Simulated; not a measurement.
# Rb2In5PrPt, PBE: a self-consistent calculation at fixed positions

Program: an electronic-structure code (development build), plane waves with its own PAW datasets. The cell is a crystal's, with a point defect. It was generated, and needn't be a real material.

## Input

Lengths are in Å, energies in eV and positions fractional. Keys for the starting density, mixing and convergence are left out.

```yaml
crystal:
  lattice:
    - [-0.287057, 5.151674, 4.909313]
    - [4.992992, -0.172344, 4.794601]
    - [4.872241, 4.916211, -0.051594]
  atoms:
    - { symbol: Rb, position: [0.253545, 0.249309, 0.266188] }
    - { symbol: Rb, position: [0.752148, 0.754056, 0.74929] }
    - { symbol: In, position: [0.229671, 0.230993, 0.781454] }
    - { symbol: In, position: [0.756676, 0.781085, 0.241071] }
    - { symbol: In, position: [0.769544, 0.22157, 0.227371] }
    - { symbol: In, position: [0.229992, 0.77402, 0.768506] }
    - { symbol: Pr, position: [0.260249, 0.745767, 0.239448] }
    - { symbol: In, position: [0.759658, 0.243152, 0.765078] }
    - { symbol: Pt, position: [0.973526, 0.008503, 0.019113] }
kpoints:
  mp_grid: { grid: [3, 3, 3], shift: [0.5, 0.0, 0.5] }
magnetization:
  spin_polarized: false
scf:
  occupations: { method: fermi_dirac }
  lower_state_search: "off"
hamiltonian:
  pseudopotentials: { kind: paw }
  xc: pbe
basis:
  ecutwfc: 420
```

## Result

- Free energy: -53974.1339 eV per cell, -5997.1260 eV per atom (its zero depends on the PAW datasets)
- Energy extrapolated to zero smearing: -53973.8131 eV per cell
- Valence electrons: 114
- k-points at the start of the run: 14
- Spin: not polarised

Electrons near each atom are the smooth valence density's integral over a sphere (radii in Å: Rb 1.40, In 1.40, Pr 1.40, Pt 1.40). The spheres may overlap, only waves up to 11 Å⁻¹ are summed, and the values aren't ionic charges.

| Atom | Electrons |
|---|---|
| Rb 1 | 7.55 |
| Rb 2 | 7.55 |
| In 3 | 11.67 |
| In 4 | 11.92 |
| In 5 | 11.98 |
| In 6 | 11.57 |
| Pr 7 | 10.53 |
| In 8 | 11.56 |
| Pt 9 | 18.27 |

Long-wave Fourier components of the smooth valence density, as its integral over the cell times exp(-iG·r), in electrons:

| h k l | d, Å | Re | Im |
|---|---|---|---|
| 1 0 0 | 6.037 | 20.1 | 3.57 |
| 0 1 0 | 5.853 | 23.0 | -1.83 |
| 0 0 1 | 5.684 | 21.8 | -0.98 |
| 1 1 1 | 5.604 | 23.6 | 0.74 |
| 1 0 1 | 5.108 | 24.3 | 2.81 |
| 0 1 1 | 5.062 | 22.2 | -4.27 |
| 1 1 0 | 4.875 | 21.9 | 1.71 |
| 1 -1 0 | 3.748 | 7.67 | 5.88 |
| 1 0 -1 | 3.570 | 3.94 | 1.51 |
| 2 1 1 | 3.546 | 7.32 | 3.57 |
| 0 1 -1 | 3.508 | 7.76 | -0.11 |
| 1 1 2 | 3.460 | 7.62 | -4.76 |
| 1 2 1 | 3.456 | 4.81 | -0.79 |
| 2 0 1 | 3.153 | 12.8 | 0.62 |

This state isn't known to be the ground state.
